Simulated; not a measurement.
# O2Pd2, PBE +U: a self-consistent calculation at fixed positions

Program: an electronic-structure code (development build), plane waves with its own PAW datasets. The cell is strained, with displaced atoms. It was generated, and needn't be a real material.

## Input

Lengths are in Å, energies in eV and positions fractional. Keys for the starting density, mixing and convergence are left out.

```yaml
crystal:
  lattice:
    - [3.043495, -0.012344, -0.010432]
    - [-0.012344, 3.040525, 0.012627]
    - [-0.018342, 0.022202, 5.424302]
  atoms:
    - { symbol: O, position: [0.012445, 0.030103, 0.245428] }
    - { symbol: O, position: [0.011114, 0.006725, 0.74111] }
    - { symbol: Pd, position: [0.471751, 0.005256, 0.982275] }
    - { symbol: Pd, position: [0.958922, 0.505212, 0.505153] }
kpoints:
  mp_grid: { grid: [6, 6, 4], shift: [0.5, 0.0, 0.0] }
magnetization:
  spin_polarized: true
scf:
  occupations: { method: fermi_dirac, width: 0.0162 }
hamiltonian:
  pseudopotentials: { kind: paw }
  xc: pbe
  hubbard:
    projectors: all-electron-ortho-atomic
    sites:
      - { species: Pd, l: d, u_eff: 0.52 }
      - { species: O, l: p, u_eff: 0.0 }
    v: [{ species: [Pd, O], l: [d, p], v: 1.25, r_cut: 2.293 }]
basis:
  ecutwfc: 420
```

## Result

- Free energy: -15077.5940 eV per cell, -3769.3985 eV per atom (its zero depends on the PAW datasets)
- Energy extrapolated to zero smearing: -15077.5936 eV per cell
- Valence electrons: 48
- k-points at the start of the run: 72
- Spin: collinear, with every site's spin moment under 0.01 μB

Electrons near each atom are the smooth valence density's integral over a sphere (radii in Å: O 0.95, Pd 1.40). The spheres may overlap, only waves up to 11 Å⁻¹ are summed, and the values aren't ionic charges.

| Atom | Electrons |
|---|---|
| O 1 | 5.62 |
| O 2 | 5.72 |
| Pd 3 | 17.56 |
| Pd 4 | 17.55 |

Long-wave Fourier components of the smooth valence density, as the integral over the cell of the density times exp(-iG·r), in electrons:

| h k l | d, Å | Re | Im |
|---|---|---|---|
| 0 0 1 | 5.424 | -0.24 | 2.19 |
| 1 0 0 | 3.043 | 8.42 | 0.22 |
| 0 1 0 | 3.040 | 8.53 | -1.01 |
| 0 0 2 | 2.712 | 13.0 | 0.98 |
| 1 0 -1 | 2.662 | -20.5 | -3.62 |
| 0 1 1 | 2.662 | 20.1 | 0.16 |
| 1 0 1 | 2.647 | -20.2 | -5.27 |
| 0 1 -1 | 2.643 | 21.1 | -1.56 |
| 1 -1 0 | 2.160 | -9.43 | -3.81 |
| 1 1 0 | 2.142 | -9.63 | -4.20 |
| 0 1 2 | 2.032 | -6.26 | 2.39 |
| 1 0 -2 | 2.032 | -6.51 | 3.72 |
| 1 0 2 | 2.018 | -5.67 | -1.63 |
| 0 1 -2 | 2.016 | -6.26 | -0.97 |

This state isn't known to be the ground state.
